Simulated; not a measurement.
# Cr2Sb2S2, LDA +U with spin-orbit coupling: a self-consistent calculation at fixed positions

Program: an electronic-structure code (development build), plane waves with its own PAW datasets. The cell is a known structure type with other elements put in, at an estimated volume. It was generated, and needn't be a real material.

## Input

Lengths are in Å, energies in eV and positions fractional. Keys for the starting density, mixing and convergence are left out.

```yaml
crystal:
  lattice:
    - [0.0, 0.0, 4.865566]
    - [3.540279, 0.0, 0.0]
    - [1.770139, 6.116712, -2.432783]
  atoms:
    - { symbol: Cr, position: [0.6232, 0.8768, 0.2464], spin: 3, spin_axis: [-0.7597, -0.34487, -0.55129] }
    - { symbol: Cr, position: [0.3768, 0.1232, 0.7536], spin: 3, spin_axis: [-0.7597, -0.34487, -0.55129] }
    - { symbol: Sb, position: [0.235, 0.5, 0.0] }
    - { symbol: Sb, position: [0.765, 0.5, 0.0] }
    - { symbol: S, position: [0.212, 0.788, 0.424] }
    - { symbol: S, position: [0.788, 0.212, 0.576] }
kpoints:
  mp_grid: { grid: [4, 5, 3], shift: [0.0, 0.0, 0.5] }
magnetization:
  noncollinear: true
  spin_orbit: true
scf:
  occupations: { method: fermi_dirac }
hamiltonian:
  pseudopotentials: { kind: paw_fr }
  xc: lda
  hubbard:
    projectors: all-electron-ortho-atomic
    sites: [{ species: Cr, l: d, u_eff: 2.65 }]
basis:
  ecutwfc: 420
```

## Result

- Free energy: -21054.6026 eV per cell, -3509.1004 eV per atom (its zero depends on the PAW datasets)
- Energy extrapolated to zero smearing: -21054.5606 eV per cell
- Valence electrons: 70
- k-points at the start of the run: 60 (the crystal's symmetry wasn't imposed)
- Spin: spinor wavefunctions
- Total spin moment of the cell: about (0.0, 0.0, -3.8) μB

Electrons near each atom are the smooth valence density's integral over a sphere (radii in Å: Cr 1.40, Sb 1.40, S 1.32). The spheres may overlap, only waves up to 11 Å⁻¹ are summed, and the values aren't ionic charges. The spin moments are the program's own, under a smooth weight round each atom that overlaps its neighbours', so an atom can show some of a neighbour's spin and they needn't add up to the total.

| Atom | Electrons | Spin moment (x, y, z), μB |
|---|---|---|
| Cr 1 | 13.36 | -0.01, 2.13, -2.02 |
| Cr 2 | 13.36 | -0.01, -2.11, -2.03 |
| Sb 3 | 13.73 | 0.00, 0.00, 0.05 |
| Sb 4 | 13.73 | 0.00, 0.00, 0.05 |
| S 5 | 5.16 | 0.00, 0.03, 0.22 |
| S 6 | 5.16 | 0.00, -0.03, 0.22 |

Eigenvalues of the Hubbard occupation matrices (spin and orbital together):

- Cr 1 3d: 0.12 0.15 0.16 0.17 0.20 0.71 0.85 0.85 0.88 0.96
- Cr 2 3d: 0.12 0.15 0.16 0.17 0.20 0.71 0.85 0.85 0.88 0.96

Long-wave Fourier components of the smooth valence density, as its integral over the cell times exp(-iG·r), in electrons:

| h k l | d, Å | Re | Im |
|---|---|---|---|
| 0 0 1 | 6.117 | 17.5 | 0.00 |
| 1 0 0 | 4.521 | -12.3 | 0.00 |
| 1 0 -1 | 4.521 | -12.3 | 0.00 |
| 0 1 0 | 3.401 | -3.58 | 0.00 |
| 0 1 1 | 3.401 | -3.58 | 0.00 |
| 1 0 1 | 3.125 | 11.1 | 0.00 |
| 1 0 -2 | 3.125 | 11.1 | 0.00 |
| 0 0 2 | 3.058 | 2.14 | 0.00 |
| 1 1 0 | 2.863 | -15.1 | 0.00 |
| 1 -1 -1 | 2.863 | -15.1 | 0.00 |
| 0 1 -1 | 2.673 | -30.5 | 0.00 |
| 0 1 2 | 2.673 | -30.5 | 0.00 |
| 1 1 -1 | 2.593 | -5.29 | 0.00 |
| 1 -1 0 | 2.593 | -5.29 | 0.00 |

This state isn't known to be the ground state.
